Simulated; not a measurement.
# Sr2CuO2Cl2, r2SCAN: a self-consistent calculation at fixed positions

Program: an electronic-structure code (development build), plane waves with its own PAW datasets. The cell matches entry 2002194 of the Crystallography Open Database, at 1.032 times its volume per atom.

## Input

Lengths are in Å, energies in eV and positions fractional. Keys for the starting density, mixing and convergence are left out.

```yaml
crystal:
  lattice:
    - [-2.00827337, 2.00827337, 7.89061975]
    - [2.00827337, -2.00827337, 7.89061975]
    - [2.00827337, 2.00827337, -7.89061975]
  atoms:
    - { symbol: Sr, position: [0.3922, 0.3922, 0.0] }
    - { symbol: Sr, position: [0.6078, 0.6078, 0.0] }
    - { symbol: Cu, position: [0.0, 0.0, 0.0], spin: 1.0 }
    - { symbol: O, position: [0.5, 0.0, 0.5] }
    - { symbol: O, position: [0.0, 0.5, 0.5] }
    - { symbol: Cl, position: [0.1832, 0.1832, 0.0] }
    - { symbol: Cl, position: [0.8168, 0.8168, 0.0] }
kpoints:
  mp_grid: { grid: [5, 5, 6], shift: [0.5, 0.5, 0.5] }
magnetization:
  spin_polarized: true
scf:
  occupations: { method: cold, width: 0.046 }
hamiltonian:
  pseudopotentials: { kind: paw }
  xc: r2scan
basis:
  ecutwfc: 500
```

## Result

- Free energy: -17057.0314 eV per cell, -2436.7188 eV per atom (its zero depends on the PAW datasets)
- Energy extrapolated to zero smearing: -17057.0317 eV per cell
- Valence electrons: 65
- k-points at the start of the run: 45
- Spin: collinear, with every site's spin moment under 0.01 μB

Electrons near each atom are the smooth valence density's integral over a sphere (radii in Å: Sr 1.40, Cu 1.40, O 0.95, Cl 1.28). The spheres may overlap, only waves up to 11 Å⁻¹ are summed, and the values aren't ionic charges.

| Atom | Electrons |
|---|---|
| Sr 1 | 8.01 |
| Sr 2 | 8.01 |
| Cu 3 | 18.80 |
| O 4 | 5.68 |
| O 5 | 5.68 |
| Cl 6 | 6.27 |
| Cl 7 | 6.27 |

Long-wave Fourier components of the smooth valence density, as its integral over the cell times exp(-iG·r), in electrons:

| h k l | d, Å | Re | Im |
|---|---|---|---|
| 1 1 -1 | 7.891 | 25.0 | 0.00 |
| 2 2 -2 | 3.945 | 14.4 | 0.00 |
| 0 1 0 | 3.893 | 10.4 | 0.00 |
| 0 1 -1 | 3.893 | 10.4 | 0.00 |
| 1 0 0 | 3.893 | 10.4 | 0.00 |
| 1 0 -1 | 3.893 | 10.4 | 0.00 |
| 1 2 -1 | 3.192 | 11.9 | 0.00 |
| 1 2 -2 | 3.192 | 11.9 | 0.00 |
| 2 1 -2 | 3.192 | 11.9 | 0.00 |
| 2 1 -1 | 3.192 | 11.9 | 0.00 |
| 0 0 1 | 2.840 | 20.6 | 0.00 |
| 1 -1 0 | 2.840 | 20.6 | 0.00 |
| 0 2 -1 | 2.672 | 3.16 | 0.00 |
| 1 1 0 | 2.672 | 3.17 | 0.00 |

This state isn't known to be the ground state.
